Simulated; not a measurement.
# Cl5Bi2, r2SCAN: a self-consistent calculation at fixed positions

Program: an electronic-structure code (development build), plane waves with its own PAW datasets. The cell is a crystal's, with a point defect. It was generated, and needn't be a real material.

## Input

Lengths are in Å, energies in eV and positions fractional. Keys for the starting density, mixing and convergence are left out.

```yaml
crystal:
  lattice:
    - [3.538552, 5.946871, 0.005418]
    - [3.53176, -5.942941, 0.020274]
    - [2.336379, 0.008909, -6.147997]
  atoms:
    - { symbol: Cl, position: [0.724512, 0.721981, 0.230104] }
    - { symbol: Cl, position: [0.963972, 0.613426, 0.718881] }
    - { symbol: Cl, position: [0.407061, 0.063713, 0.306425] }
    - { symbol: Cl, position: [0.027698, 0.415849, 0.246254] }
    - { symbol: Cl, position: [0.583757, 0.925581, 0.803941] }
    - { symbol: Bi, position: [0.13069, 0.802644, 0.987424] }
    - { symbol: Bi, position: [0.90809, 0.246922, 0.968983] }
kpoints:
  mp_grid: { grid: [3, 3, 3], shift: [0.0, 0.5, 0.5] }
magnetization:
  spin_polarized: false
scf:
  occupations: { method: fermi_dirac }
  lower_state_search: "off"
hamiltonian:
  pseudopotentials: { kind: paw }
  xc: r2scan
basis:
  ecutwfc: 500
```

## Result

- Free energy: -30244.0936 eV per cell, -4320.5848 eV per atom (its zero depends on the PAW datasets)
- Energy extrapolated to zero smearing: -30244.0348 eV per cell
- Valence electrons: 65
- k-points at the start of the run: 14
- Spin: not polarised

Electrons near each atom are the smooth valence density's integral over a sphere (radii in Å: Cl 1.28, Bi 1.40). The spheres may overlap, only waves up to 11 Å⁻¹ are summed, and the values aren't ionic charges.

| Atom | Electrons |
|---|---|
| Cl 1 | 6.14 |
| Cl 2 | 6.24 |
| Cl 3 | 6.10 |
| Cl 4 | 6.28 |
| Cl 5 | 6.18 |
| Bi 6 | 12.57 |
| Bi 7 | 12.65 |

Long-wave Fourier components of the smooth valence density, as its integral over the cell times exp(-iG·r), in electrons:

| h k l | d, Å | Re | Im |
|---|---|---|---|
| 0 0 1 | 6.156 | 23.9 | -2.85 |
| 1 -1 0 | 5.945 | -20.6 | -1.46 |
| 1 0 0 | 5.783 | 18.4 | 3.64 |
| 0 1 0 | 5.782 | 4.50 | 6.33 |
| 1 0 1 | 5.067 | 13.3 | 3.33 |
| 0 1 1 | 5.058 | 0.36 | 2.81 |
| 1 -1 1 | 4.282 | -11.0 | -2.25 |
| 1 -1 -1 | 4.271 | -7.08 | 8.77 |
| 0 1 -1 | 3.689 | 6.59 | -0.64 |
| 1 0 -1 | 3.686 | 15.6 | -2.32 |
| 1 1 1 | 3.468 | 8.66 | 1.84 |
| 2 -1 0 | 3.401 | -20.9 | 4.92 |
| 1 -2 0 | 3.400 | -17.1 | -6.86 |
| 1 1 0 | 3.309 | -6.26 | -4.93 |

This state isn't known to be the ground state.
